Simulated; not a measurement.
# O4Cu2Ag2, PBE +U: a self-consistent calculation at fixed positions

Program: an electronic-structure code (development build), plane waves with its own PAW datasets. The cell matches entry 1509290 of the Crystallography Open Database, at 1.005 times its volume per atom.

## Input

Lengths are in Å, energies in eV and positions fractional. Keys for the starting density, mixing and convergence are left out.

```yaml
crystal:
  lattice:
    - [5.87471791, 0.0, 0.0]
    - [0.0, 2.81051424, 0.0]
    - [-1.89149351, 0.0, 5.78497014]
  atoms:
    - { symbol: O, position: [0.2969, 0.504, 0.3561] }
    - { symbol: O, position: [0.7031, 0.004, 0.1439] }
    - { symbol: O, position: [0.7031, 0.496, 0.6439] }
    - { symbol: O, position: [0.2969, 0.996, 0.8561] }
    - { symbol: Cu, position: [0.5, 0.0, 0.5] }
    - { symbol: Cu, position: [0.5, 0.5, 0.0] }
    - { symbol: Ag, position: [0.0, 0.0, 0.0] }
    - { symbol: Ag, position: [0.0, 0.5, 0.5] }
kpoints:
  mp_grid: { grid: [3, 6, 3], shift: [0.5, 0.0, 0.0] }
magnetization:
  spin_polarized: true
scf:
  occupations: { method: fermi_dirac }
hamiltonian:
  pseudopotentials: { kind: paw }
  xc: pbe
  hubbard:
    projectors: all-electron-ortho-atomic
    sites: [{ species: Cu, l: d, u: 1.85, j: 0.67 }]
basis:
  ecutwfc: 420
```

## Result

- Free energy: -30693.2293 eV per cell, -3836.6537 eV per atom (its zero depends on the PAW datasets)
- Energy extrapolated to zero smearing: -30693.1878 eV per cell
- Valence electrons: 100
- k-points at the start of the run: 20
- Spin: collinear, with every site's spin moment under 0.01 μB

Electrons near each atom are the smooth valence density's integral over a sphere (radii in Å: O 0.95, Cu 1.40, Ag 1.40). The spheres may overlap, only waves up to 11 Å⁻¹ are summed, and the values aren't ionic charges.

| Atom | Electrons |
|---|---|
| O 1 | 5.59 |
| O 2 | 5.59 |
| O 3 | 5.59 |
| O 4 | 5.59 |
| Cu 5 | 19.50 |
| Cu 6 | 19.50 |
| Ag 7 | 17.98 |
| Ag 8 | 17.98 |

Long-wave Fourier components of the smooth valence density, as its integral over the cell times exp(-iG·r), in electrons:

| h k l | d, Å | Re | Im |
|---|---|---|---|
| 1 0 0 | 5.584 | -7.74 | 0.00 |
| 1 0 -2 | 2.973 | -18.6 | 0.00 |
| 0 0 2 | 2.893 | 48.8 | 0.00 |
| 2 0 0 | 2.792 | 37.8 | 0.00 |
| 0 1 1 | 2.528 | 4.91 | 0.00 |
| 0 1 -1 | 2.528 | 4.91 | 0.00 |
| 1 1 0 | 2.510 | 0.37 | 0.00 |
| 1 -1 0 | 2.510 | -0.37 | 0.00 |
| 1 1 -1 | 2.430 | 33.1 | 0.00 |
| 1 -1 -1 | 2.430 | 33.1 | 0.00 |
| 2 0 -2 | 2.419 | 57.8 | 0.00 |
| 1 0 2 | 2.294 | 8.86 | 0.00 |
| 1 1 1 | 2.194 | 51.0 | 0.00 |
| 1 -1 1 | 2.194 | 51.0 | 0.00 |

This state isn't known to be the ground state.
